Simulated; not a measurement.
# IrCl6Ba, PBEsol: a self-consistent calculation at fixed positions

Program: an electronic-structure code (development build), plane waves with its own PAW datasets. The cell is a known structure type with other elements put in, at an estimated volume. It was generated, and needn't be a real material.

## Input

Lengths are in Å, energies in eV and positions fractional. Keys for the starting density, mixing and convergence are left out.

```yaml
crystal:
  lattice:
    - [4.495398, 2.595425, 2.950778]
    - [-4.495398, 2.595425, 2.950778]
    - [0.0, -5.190837, 2.950778]
  atoms:
    - { symbol: Ir, position: [0.0, 0.0, 0.0] }
    - { symbol: Cl, position: [0.2369, 0.3236, 0.9315] }
    - { symbol: Cl, position: [0.9315, 0.2369, 0.3236] }
    - { symbol: Cl, position: [0.3236, 0.9315, 0.2369] }
    - { symbol: Cl, position: [0.7631, 0.6764, 0.0685] }
    - { symbol: Cl, position: [0.0685, 0.7631, 0.6764] }
    - { symbol: Cl, position: [0.6764, 0.0685, 0.7631] }
    - { symbol: Ba, position: [0.5, 0.5001, 0.5] }
kpoints:
  mp_grid: { grid: [3, 3, 3], shift: [0.0, 0.0, 0.0] }
magnetization:
  spin_polarized: false
scf:
  occupations: { method: cold, width: 0.2429 }
  lower_state_search: "off"
hamiltonian:
  pseudopotentials: { kind: paw }
  xc: pbesol
basis:
  ecutwfc: 420
```

## Result

- Free energy: -24035.9308 eV per cell, -3004.4913 eV per atom (its zero depends on the PAW datasets)
- Energy extrapolated to zero smearing: -24035.9405 eV per cell
- Valence electrons: 69
- k-points at the start of the run: 14
- Spin: not polarised

Electrons near each atom are the smooth valence density's integral over a sphere (radii in Å: Ir 1.40, Cl 1.28, Ba 1.40). The spheres may overlap, only waves up to 11 Å⁻¹ are summed, and the values aren't ionic charges.

| Atom | Electrons |
|---|---|
| Ir 1 | 16.00 |
| Cl 2 | 6.19 |
| Cl 3 | 6.19 |
| Cl 4 | 6.20 |
| Cl 5 | 6.19 |
| Cl 6 | 6.19 |
| Cl 7 | 6.19 |
| Ba 8 | 7.25 |

Long-wave Fourier components of the smooth valence density, as its integral over the cell times exp(-iG·r), in electrons:

| h k l | d, Å | Re | Im |
|---|---|---|---|
| 0 1 0 | 5.846 | 13.8 | 0.00 |
| 1 0 0 | 5.846 | 13.8 | 0.00 |
| 0 0 1 | 5.846 | 13.8 | 0.00 |
| 0 1 -1 | 4.495 | 15.9 | 0.00 |
| 1 0 -1 | 4.495 | 15.9 | 0.00 |
| 1 -1 0 | 4.495 | 15.9 | 0.00 |
| 1 1 0 | 3.848 | 12.4 | 0.00 |
| 0 1 1 | 3.848 | 12.4 | 0.00 |
| 1 0 1 | 3.848 | 12.4 | 0.00 |
| 1 1 -1 | 3.564 | 14.1 | 0.00 |
| 1 -1 1 | 3.564 | 14.1 | 0.00 |
| 1 -1 -1 | 3.564 | 14.1 | 0.00 |
| 1 1 1 | 2.951 | -14.0 | 0.00 |
| 0 2 0 | 2.923 | 6.48 | 0.00 |

This state isn't known to be the ground state.
